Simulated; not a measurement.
# Cs2NaF6Mo, PBE: a self-consistent calculation at fixed positions

Program: an electronic-structure code (development build), plane waves with its own PAW datasets. The cell is a known structure type with other elements put in, then strained and with its atoms displaced. It was generated, and needn't be a real material.

## Input

Lengths are in Å, energies in eV and positions fractional. Keys for the starting density, mixing and convergence are left out.

```yaml
crystal:
  lattice:
    - [-0.039229, 4.365317, 4.353209]
    - [4.319317, 0.031432, 4.282548]
    - [4.376706, 4.352045, -0.025957]
  atoms:
    - { symbol: Cs, position: [0.252031, 0.24843, 0.241625] }
    - { symbol: Cs, position: [0.749963, 0.746963, 0.755932] }
    - { symbol: Na, position: [0.506631, 0.507219, 0.47946] }
    - { symbol: F, position: [0.75808, 0.237527, 0.250386] }
    - { symbol: F, position: [0.231615, 0.76115, 0.247212] }
    - { symbol: F, position: [0.242016, 0.759831, 0.764635] }
    - { symbol: F, position: [0.76457, 0.233027, 0.756637] }
    - { symbol: F, position: [0.238453, 0.237609, 0.764087] }
    - { symbol: F, position: [0.758864, 0.755764, 0.243324] }
    - { symbol: Mo, position: [0.003034, 0.993003, 0.00574] }
kpoints:
  mp_grid: { grid: [4, 4, 4], shift: [0.0, 0.5, 0.0] }
magnetization:
  spin_polarized: false
scf:
  occupations: { method: fermi_dirac }
  lower_state_search: "off"
hamiltonian:
  pseudopotentials: { kind: paw }
  xc: pbe
basis:
  ecutwfc: 420
```

## Result

- Free energy: -22642.2920 eV per cell, -2264.2292 eV per atom (its zero depends on the PAW datasets)
- Energy extrapolated to zero smearing: -22642.0899 eV per cell
- Valence electrons: 83
- k-points at the start of the run: 32
- Spin: not polarised

Electrons near each atom are the smooth valence density's integral over a sphere (radii in Å: Cs 1.40, Na 1.40, F 0.96, Mo 1.40). The spheres may overlap, only waves up to 11 Å⁻¹ are summed, and the values aren't ionic charges.

| Atom | Electrons |
|---|---|
| Cs 1 | 6.72 |
| Cs 2 | 6.72 |
| Na 3 | 8.51 |
| F 4 | 6.71 |
| F 5 | 6.72 |
| F 6 | 6.71 |
| F 7 | 6.70 |
| F 8 | 6.71 |
| F 9 | 6.71 |
| Mo 10 | 12.67 |

Long-wave Fourier components of the smooth valence density, as its integral over the cell times exp(-iG·r), in electrons:

| h k l | d, Å | Re | Im |
|---|---|---|---|
| 1 0 0 | 5.067 | 5.84 | 0.17 |
| 0 0 1 | 5.046 | 5.45 | -1.43 |
| 1 1 1 | 5.006 | 4.78 | -0.46 |
| 0 1 0 | 4.958 | 5.73 | 0.83 |
| 0 1 1 | 4.367 | 20.0 | 1.02 |
| 1 0 1 | 4.343 | 20.0 | -0.70 |
| 1 1 0 | 4.330 | 20.0 | -0.37 |
| 1 0 -1 | 3.109 | 9.91 | -1.72 |
| 1 1 2 | 3.086 | 9.77 | 1.63 |
| 2 1 1 | 3.082 | 9.93 | -1.11 |
| 1 -1 0 | 3.073 | 9.93 | -0.58 |
| 0 1 -1 | 3.050 | 9.59 | -0.71 |
| 1 2 1 | 3.041 | 9.64 | 0.87 |
| 0 1 2 | 2.647 | -1.01 | -1.41 |

This state isn't known to be the ground state.
